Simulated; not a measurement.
# Rh2Ge2Yb, PBE: a self-consistent calculation at fixed positions

Program: an electronic-structure code (development build), plane waves with its own PAW datasets. The cell is a known structure type with other elements put in, at an estimated volume. It was generated, and needn't be a real material.

## Input

Lengths are in Å, energies in eV and positions fractional. Keys for the starting density, mixing and convergence are left out.

```yaml
crystal:
  lattice:
    - [0.0, 4.05491359, 0.0]
    - [4.05491359, 0.0, 0.0]
    - [2.02745679, 2.02745679, -4.99646454]
  atoms:
    - { symbol: Rh, position: [0.75, 0.25, 0.5] }
    - { symbol: Rh, position: [0.25, 0.75, 0.5] }
    - { symbol: Ge, position: [0.3725, 0.3725, 0.255] }
    - { symbol: Ge, position: [0.6275, 0.6275, 0.745] }
    - { symbol: Yb, position: [0.0, 0.0, 0.0] }
kpoints:
  mp_grid: { grid: [5, 5, 4], shift: [0.0, 0.0, 0.0] }
magnetization:
  spin_polarized: true
scf:
  occupations: { method: fermi_dirac, width: 0.0144 }
hamiltonian:
  pseudopotentials: { kind: paw }
  xc: pbe
basis:
  ecutwfc: 420
```

## Result

- Free energy: -35194.4569 eV per cell, -7038.8914 eV per atom (its zero depends on the PAW datasets)
- Energy extrapolated to zero smearing: -35194.4557 eV per cell
- Valence electrons: 86
- k-points at the start of the run: 33
- Spin: collinear, with every site's spin moment under 0.01 μB

Electrons near each atom are the smooth valence density's integral over a sphere (radii in Å: Rh 1.40, Ge 1.40, Yb 1.40). The spheres may overlap, only waves up to 11 Å⁻¹ are summed, and the values aren't ionic charges.

| Atom | Electrons |
|---|---|
| Rh 1 | 16.65 |
| Rh 2 | 16.65 |
| Ge 3 | 13.65 |
| Ge 4 | 13.65 |
| Yb 5 | 22.08 |

Long-wave Fourier components of the smooth valence density, as its integral over the cell times exp(-iG·r), in electrons:

| h k l | d, Å | Re | Im |
|---|---|---|---|
| 0 0 1 | 4.997 | -8.84 | 0.00 |
| 0 1 0 | 3.757 | 3.38 | 0.00 |
| 1 0 0 | 3.757 | 3.38 | 0.00 |
| 0 1 1 | 3.757 | 3.38 | 0.00 |
| 1 0 1 | 3.757 | 3.38 | 0.00 |
| 1 -1 0 | 2.867 | 14.2 | 0.00 |
| 1 1 1 | 2.867 | 14.2 | 0.00 |
| 0 1 2 | 2.574 | 27.9 | 0.00 |
| 0 1 -1 | 2.574 | 27.9 | 0.00 |
| 1 0 2 | 2.574 | 27.9 | 0.00 |
| 1 0 -1 | 2.574 | 27.9 | 0.00 |
| 0 0 2 | 2.498 | 15.0 | 0.00 |
| 1 -1 1 | 2.487 | 31.8 | 0.00 |
| 1 -1 -1 | 2.487 | 31.8 | 0.00 |

This state isn't known to be the ground state.
